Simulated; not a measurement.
# Ge2H2Pr, r2SCAN: a self-consistent calculation at fixed positions

Program: an electronic-structure code (development build), plane waves with its own PAW datasets. The cell is a known structure type with other elements put in, at an estimated volume. It was generated, and needn't be a real material.

## Input

Lengths are in Å, energies in eV and positions fractional. Keys for the starting density, mixing and convergence are left out.

```yaml
crystal:
  lattice:
    - [0.0, 3.984545, 0.0]
    - [3.984545, 0.0, 0.0]
    - [1.992273, 1.992273, -5.198064]
  atoms:
    - { symbol: Ge, position: [0.381, 0.381, 0.238] }
    - { symbol: Ge, position: [0.619, 0.619, 0.762] }
    - { symbol: H, position: [0.75, 0.25, 0.5] }
    - { symbol: H, position: [0.25, 0.75, 0.5] }
    - { symbol: Pr, position: [0.0, 0.0, 0.0] }
kpoints:
  mp_grid: { grid: [5, 5, 4], shift: [0.0, 0.0, 0.5] }
magnetization:
  spin_polarized: false
scf:
  occupations: { method: fermi_dirac }
  lower_state_search: standard
hamiltonian:
  pseudopotentials: { kind: paw }
  xc: r2scan
basis:
  ecutwfc: 500
```

## Result

- Free energy: -15583.7404 eV per cell, -3116.7481 eV per atom (its zero depends on the PAW datasets)
- Energy extrapolated to zero smearing: -15583.6009 eV per cell
- Valence electrons: 43
- k-points at the start of the run: 30
- Spin: not polarised

Electrons near each atom are the smooth valence density's integral over a sphere (radii in Å: Ge 1.40, H 0.66, Pr 1.40). The spheres may overlap, only waves up to 11 Å⁻¹ are summed, and the values aren't ionic charges.

| Atom | Electrons |
|---|---|
| Ge 1 | 12.87 |
| Ge 2 | 12.87 |
| H 3 | 0.50 |
| H 4 | 0.50 |
| Pr 5 | 10.39 |

Long-wave Fourier components of the smooth valence density, as its integral over the cell times exp(-iG·r), in electrons:

| h k l | d, Å | Re | Im |
|---|---|---|---|
| 0 0 1 | 5.198 | 9.60 | 0.00 |
| 0 1 0 | 3.721 | -8.70 | 0.00 |
| 1 0 0 | 3.721 | -8.70 | 0.00 |
| 0 1 1 | 3.721 | -8.70 | 0.00 |
| 1 0 1 | 3.721 | -8.70 | 0.00 |
| 1 1 1 | 2.817 | 22.3 | 0.00 |
| 1 -1 0 | 2.817 | 22.3 | 0.00 |
| 0 1 -1 | 2.615 | 15.6 | 0.00 |
| 1 0 -1 | 2.615 | 15.6 | 0.00 |
| 0 1 2 | 2.615 | 15.6 | 0.00 |
| 1 0 2 | 2.615 | 15.6 | 0.00 |
| 0 0 2 | 2.599 | -11.9 | 0.00 |
| 1 1 0 | 2.477 | 6.45 | 0.00 |
| 1 1 2 | 2.477 | 6.45 | 0.00 |

This state isn't known to be the ground state.
